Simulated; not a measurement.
# AlNi2Mn, PBE: a self-consistent calculation at fixed positions

Program: an electronic-structure code (development build), plane waves with its own PAW datasets. The cell is a known structure type with other elements put in, at an estimated volume. It was generated, and needn't be a real material.

## Input

Lengths are in Å, energies in eV and positions fractional. Keys for the starting density, mixing and convergence are left out.

```yaml
crystal:
  lattice:
    - [0.0, 2.908506, 2.908506]
    - [2.908506, 0.0, 2.908506]
    - [2.908506, 2.908506, 0.0]
  atoms:
    - { symbol: Al, position: [0.0, 0.0, 0.0] }
    - { symbol: Ni, position: [0.25, 0.25, 0.25], spin: 1.4, spin_axis: [0.0, 0.0, 1.0] }
    - { symbol: Ni, position: [0.75, 0.75, 0.75], spin: 1.4, spin_axis: [0.19812, 0.0, 0.98018] }
    - { symbol: Mn, position: [0.5, 0.5, 0.5], spin: 3.16, spin_axis: [0.38839, 0.0, 0.92149] }
kpoints:
  mp_grid: { grid: [5, 5, 5], shift: [0.0, 0.0, 0.0] }
magnetization:
  noncollinear: true
  spin_orbit: false
scf:
  occupations: { method: fermi_dirac }
hamiltonian:
  pseudopotentials: { kind: paw }
  xc: pbe
basis:
  ecutwfc: 420
```

## Result

The moments were held by a constraint that the input above leaves out: spin_locking {"lock_directions": true}.

- Free energy: -16117.3679 eV per cell, -4029.3420 eV per atom (its zero depends on the PAW datasets)
- Energy extrapolated to zero smearing: -16117.3122 eV per cell
- Valence electrons: 54
- k-points at the start of the run: 10
- Spin: spinor wavefunctions
- Total spin moment of the cell: about (1.4, 0.0, 4.0) μB

Electrons near each atom are the smooth valence density's integral over a sphere (radii in Å: Al 1.40, Ni 1.38, Mn 1.40). The spheres may overlap, only waves up to 11 Å⁻¹ are summed, and the values aren't ionic charges. The spin moments are the program's own, under a smooth weight round each atom that overlaps its neighbours', so an atom can show some of a neighbour's spin and they needn't add up to the total.

| Atom | Electrons | Spin moment (x, y, z), μB |
|---|---|---|
| Al 1 | 2.41 | -0.01, 0.00, -0.02 |
| Ni 2 | 17.77 | 0.03, 0.00, 0.48 |
| Ni 3 | 17.76 | 0.11, 0.00, 0.49 |
| Mn 4 | 14.52 | 1.23, 0.00, 2.93 |

Long-wave Fourier components of the smooth valence density, as its integral over the cell times exp(-iG·r), in electrons:

| h k l | d, Å | Re | Im |
|---|---|---|---|
| 0 0 1 | 3.358 | -10.3 | 0.00 |
| 0 1 0 | 3.358 | -10.3 | 0.00 |
| 1 0 0 | 3.358 | -10.3 | 0.00 |
| 1 1 1 | 3.358 | -10.3 | 0.00 |
| 0 1 1 | 2.909 | -16.2 | 0.00 |
| 1 0 1 | 2.909 | -16.2 | 0.00 |
| 1 1 0 | 2.909 | -16.2 | 0.00 |
| 0 1 -1 | 2.057 | 28.9 | 0.00 |
| 1 0 -1 | 2.057 | 28.9 | 0.00 |
| 1 1 2 | 2.057 | 28.9 | 0.00 |
| 1 2 1 | 2.057 | 28.9 | 0.00 |
| 1 -1 0 | 2.057 | 28.9 | 0.00 |
| 2 1 1 | 2.057 | 28.9 | 0.00 |
| 1 1 -1 | 1.754 | -6.64 | 0.00 |
